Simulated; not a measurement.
# Cu4O12V4, PBE +U: a self-consistent calculation at fixed positions

Program: an electronic-structure code (development build), plane waves with its own PAW datasets. The cell matches entry 1530636 of the Crystallography Open Database, at 1.011 times its volume per atom.

## Input

Lengths are in Å, energies in eV and positions fractional. Keys for the starting density, mixing and convergence are left out.

```yaml
crystal:
  lattice:
    - [2.49206402, 1.43879311, 4.71196815]
    - [-2.49206402, 1.43879311, 4.71196815]
    - [0.0, -5.75517244, 9.4239363]
  atoms:
    - { symbol: Cu, position: [0.14183, 0.14183, 0.070915] }
    - { symbol: Cu, position: [0.14183, 0.14183, 0.570915] }
    - { symbol: Cu, position: [0.85817, 0.85817, 0.429085] }
    - { symbol: Cu, position: [0.85817, 0.85817, 0.929085] }
    - { symbol: O, position: [0.44695, 0.71405, 0.03425] }
    - { symbol: O, position: [0.44695, 0.71405, 0.53425] }
    - { symbol: O, position: [0.0685, 0.44695, 0.357025] }
    - { symbol: O, position: [0.0685, 0.44695, 0.857025] }
    - { symbol: O, position: [0.71405, 0.0685, 0.223475] }
    - { symbol: O, position: [0.71405, 0.0685, 0.723475] }
    - { symbol: O, position: [0.55305, 0.28595, 0.46575] }
    - { symbol: O, position: [0.55305, 0.28595, 0.96575] }
    - { symbol: O, position: [0.9315, 0.55305, 0.142975] }
    - { symbol: O, position: [0.9315, 0.55305, 0.642975] }
    - { symbol: O, position: [0.28595, 0.9315, 0.276525] }
    - { symbol: O, position: [0.28595, 0.9315, 0.776525] }
    - { symbol: V, position: [0.35471, 0.35471, 0.177355] }
    - { symbol: V, position: [0.35471, 0.35471, 0.677355] }
    - { symbol: V, position: [0.64529, 0.64529, 0.322645] }
    - { symbol: V, position: [0.64529, 0.64529, 0.822645] }
kpoints:
  mp_grid: { grid: [4, 4, 2], shift: [0.5, 0.5, 0.5] }
magnetization:
  spin_polarized: true
scf:
  occupations: { method: fermi_dirac }
hamiltonian:
  pseudopotentials: { kind: paw }
  xc: pbe
  hubbard:
    projectors: all-electron-ortho-atomic
    sites: [{ species: Cu, l: d, u: 7.76, j: 0.42 }]
basis:
  ecutwfc: 420
```

## Result

- Free energy: -44959.5800 eV per cell, -2247.9790 eV per atom (its zero depends on the PAW datasets)
- Energy extrapolated to zero smearing: -44959.5776 eV per cell
- Valence electrons: 200
- k-points at the start of the run: 16
- Spin: collinear, with every site's spin moment under 0.01 μB

Electrons near each atom are the smooth valence density's integral over a sphere (radii in Å: Cu 1.40, O 0.95, V 1.40). The spheres may overlap, only waves up to 11 Å⁻¹ are summed, and the values aren't ionic charges.

| Atom | Electrons |
|---|---|
| Cu 1 | 18.69 |
| Cu 2 | 18.69 |
| Cu 3 | 18.69 |
| Cu 4 | 18.69 |
| O 5 | 5.70 |
| O 6 | 5.70 |
| O 7 | 5.70 |
| O 8 | 5.70 |
| O 9 | 5.70 |
| O 10 | 5.70 |
| O 11 | 5.70 |
| O 12 | 5.70 |
| O 13 | 5.70 |
| O 14 | 5.70 |
| O 15 | 5.70 |
| O 16 | 5.70 |
| V 17 | 13.71 |
| V 18 | 13.71 |
| V 19 | 13.71 |
| V 20 | 13.71 |

Long-wave Fourier components of the smooth valence density, as its integral over the cell times exp(-iG·r), in electrons:

| h k l | d, Å | Re | Im |
|---|---|---|---|
| 1 1 2 | 4.712 | -13.7 | 0.00 |
| 1 0 0 | 4.128 | 11.7 | 0.00 |
| 0 1 0 | 4.128 | 11.7 | 0.00 |
| 0 0 2 | 4.128 | 11.7 | 0.00 |
| 1 0 2 | 3.684 | -27.6 | 0.00 |
| 0 1 2 | 3.684 | -27.6 | 0.00 |
| 1 1 0 | 3.684 | -27.6 | 0.00 |
| 2 1 2 | 2.734 | -74.5 | 0.00 |
| 1 2 2 | 2.734 | -74.5 | 0.00 |
| 1 1 4 | 2.734 | -74.5 | 0.00 |
| 1 -1 0 | 2.492 | 59.3 | 0.00 |
| 0 1 -2 | 2.492 | 59.3 | 0.00 |
| 1 0 -2 | 2.492 | 59.3 | 0.00 |
| 2 1 4 | 2.365 | -6.20 | 0.00 |

This state isn't known to be the ground state.
